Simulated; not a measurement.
# Ag2Cd4Au2MnTe, r2SCAN +U: a self-consistent calculation at fixed positions

Program: an electronic-structure code (development build), plane waves with its own PAW datasets. The cell is a stack of two films. It was generated, and needn't be a real material.

## Input

Lengths are in Å, energies in eV and positions fractional. Keys for the starting density, mixing and convergence are left out.

```yaml
crystal:
  lattice:
    - [4.40376, 0.036788, -0.016853]
    - [2.233739, 3.871958, -0.0129]
    - [-0.046299, -0.014189, 12.228608]
  atoms:
    - { symbol: Ag, position: [0.32623, 0.081492, 0.29734] }
    - { symbol: Ag, position: [0.717032, 0.332163, 0.650179] }
    - { symbol: Cd, position: [0.386996, 0.995645, 0.054141] }
    - { symbol: Cd, position: [0.642425, 0.389723, 0.379051] }
    - { symbol: Cd, position: [0.016361, 0.768297, 0.210632] }
    - { symbol: Cd, position: [0.455862, 0.027348, 0.571802] }
    - { symbol: Au, position: [0.671699, 0.374319, 0.12804] }
    - { symbol: Au, position: [0.04381, 0.75182, 0.486495] }
    - { symbol: Mn, position: [0.603392, 0.170314, 0.925544] }
    - { symbol: Te, position: [0.972396, 0.420447, 0.801799] }
kpoints:
  mp_grid: { grid: [5, 5, 2], shift: [0.5, 0.5, 0.5] }
magnetization:
  spin_polarized: true
scf:
  occupations: { method: fermi_dirac, width: 0.0638 }
hamiltonian:
  pseudopotentials: { kind: paw }
  xc: r2scan
  hubbard: { projectors: atomic, sites: [{ species: Mn, l: d, u_eff: 3.94 }] }
basis:
  ecutwfc: 500
```

## Result

- Free energy: -85502.4061 eV per cell, -8550.2406 eV per atom (its zero depends on the PAW datasets)
- Energy extrapolated to zero smearing: -85502.3825 eV per cell
- Valence electrons: 187
- k-points at the start of the run: 25
- Spin: collinear
- Total spin moment of the cell: about 4.7 μB

Electrons near each atom are the smooth valence density's integral over a sphere (radii in Å: Ag 1.40, Cd 1.40, Au 1.40, Mn 1.40, Te 1.40). The spheres may overlap, only waves up to 11 Å⁻¹ are summed, and the values aren't ionic charges. The spin moments are the program's own, from other spheres that don't overlap.

| Atom | Electrons | Spin moment, μB |
|---|---|---|
| Ag 1 | 18.21 | 0.00 |
| Ag 2 | 18.43 | 0.00 |
| Cd 3 | 19.12 | 0.02 |
| Cd 4 | 18.88 | 0.00 |
| Cd 5 | 18.96 | 0.00 |
| Cd 6 | 19.00 | 0.00 |
| Au 7 | 18.09 | 0.01 |
| Au 8 | 17.98 | 0.00 |
| Mn 9 | 14.12 | 4.14 |
| Te 10 | 14.35 | -0.01 |

Eigenvalues of the Hubbard occupation matrices (spin up; spin down):

- Mn 9 3d: 0.99 1.00 1.00 1.00 1.00; 0.03 0.05 0.07 0.08 0.23

Long-wave Fourier components of the smooth valence density, as its integral over the cell times exp(-iG·r), in electrons:

| h k l | d, Å | Re | Im |
|---|---|---|---|
| 0 0 1 | 12.228 | -12.4 | -26.6 |
| 0 0 2 | 6.114 | 3.64 | -17.3 |
| 0 0 3 | 4.076 | -2.01 | 7.49 |
| 0 1 0 | 3.853 | 12.0 | -28.2 |
| 1 1 0 | 3.851 | 3.63 | 1.43 |
| 1 0 0 | 3.796 | -21.8 | 14.9 |
| 1 1 -1 | 3.681 | -12.9 | 5.44 |
| 0 1 -1 | 3.677 | -11.0 | 1.36 |
| 0 1 1 | 3.673 | 21.3 | -17.8 |
| 1 1 1 | 3.665 | -2.22 | -16.2 |
| 1 0 -1 | 3.631 | 9.06 | -3.22 |
| 1 0 1 | 3.620 | -20.5 | 2.83 |
| 1 1 -2 | 3.270 | 4.40 | 13.3 |
| 0 1 -2 | 3.263 | 14.5 | 17.0 |

This state isn't known to be the ground state.
